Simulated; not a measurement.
# TlAlF4Si2N6, r2SCAN: a self-consistent calculation at fixed positions

Program: an electronic-structure code (development build), plane waves with its own PAW datasets. The cell is a stack of two films. It was generated, and needn't be a real material.

## Input

Lengths are in Å, energies in eV and positions fractional. Keys for the starting density, mixing and convergence are left out.

```yaml
crystal:
  lattice:
    - [3.572834, 0.064327, 0.042336]
    - [-0.064327, -3.63135, 0.069687]
    - [0.166999, -0.274888, 14.308558]
  atoms:
    - { symbol: Tl, position: [0.624025, 0.926803, 0.414285] }
    - { symbol: Al, position: [0.151385, 0.403815, 0.186963] }
    - { symbol: F, position: [0.562356, 0.457396, 0.182279] }
    - { symbol: F, position: [0.067905, 0.003873, 0.188412] }
    - { symbol: F, position: [0.150683, 0.415578, 0.044651] }
    - { symbol: F, position: [0.125544, 0.422142, 0.321283] }
    - { symbol: Si, position: [0.316532, 0.746271, 0.566587] }
    - { symbol: Si, position: [0.310394, 0.725278, 0.798238] }
    - { symbol: "N", position: [0.813639, 0.728674, 0.684136] }
    - { symbol: "N", position: [0.759992, 0.691844, 0.930146] }
    - { symbol: "N", position: [0.344695, 0.210799, 0.68255] }
    - { symbol: "N", position: [0.37799, 0.187371, 0.920748] }
    - { symbol: "N", position: [0.813885, 0.23321, 0.575436] }
    - { symbol: "N", position: [0.831586, 0.24827, 0.804045] }
kpoints:
  mp_grid: { grid: [5, 5, 2], shift: [0.5, 0.5, 0.0] }
magnetization:
  spin_polarized: false
scf:
  occupations: { method: fermi_dirac }
  lower_state_search: "off"
hamiltonian:
  pseudopotentials: { kind: paw }
  xc: r2scan
basis:
  ecutwfc: 500
```

## Result

- Free energy: -18800.5359 eV per cell, -1342.8954 eV per atom (its zero depends on the PAW datasets)
- Energy extrapolated to zero smearing: -18800.4305 eV per cell
- Valence electrons: 82
- k-points at the start of the run: 26
- Spin: not polarised

Electrons near each atom are the smooth valence density's integral over a sphere (radii in Å: Tl 1.40, Al 1.40, F 0.96, Si 1.40, N 1.02). The spheres may overlap, only waves up to 11 Å⁻¹ are summed, and the values aren't ionic charges.

| Atom | Electrons |
|---|---|
| Tl 1 | 11.26 |
| Al 2 | 6.52 |
| F 3 | 6.92 |
| F 4 | 6.92 |
| F 5 | 6.64 |
| F 6 | 6.73 |
| Si 7 | 2.87 |
| Si 8 | 2.68 |
| N 9 | 4.32 |
| N 10 | 4.08 |
| N 11 | 4.31 |
| N 12 | 4.09 |
| N 13 | 4.35 |
| N 14 | 4.25 |

Long-wave Fourier components of the smooth valence density, as its integral over the cell times exp(-iG·r), in electrons:

| h k l | d, Å | Re | Im |
|---|---|---|---|
| 0 0 1 | 14.297 | -0.79 | -4.55 |
| 0 0 2 | 7.149 | -5.83 | -0.58 |
| 0 0 3 | 4.766 | 0.57 | 0.08 |
| 0 1 0 | 3.627 | -2.70 | -8.80 |
| 0 0 4 | 3.574 | -6.64 | 12.3 |
| 1 0 0 | 3.570 | 1.34 | 1.35 |
| 0 1 1 | 3.549 | -9.80 | -1.23 |
| 1 0 1 | 3.484 | -2.33 | -10.1 |
| 0 1 -1 | 3.484 | -9.35 | -7.36 |
| 1 0 -1 | 3.444 | 10.6 | -5.85 |
| 0 1 2 | 3.287 | -2.12 | 7.54 |
| 1 0 2 | 3.226 | -8.06 | -2.40 |
| 0 1 -2 | 3.185 | 6.00 | -1.46 |
| 1 0 -2 | 3.163 | 0.13 | 6.26 |

This state isn't known to be the ground state.
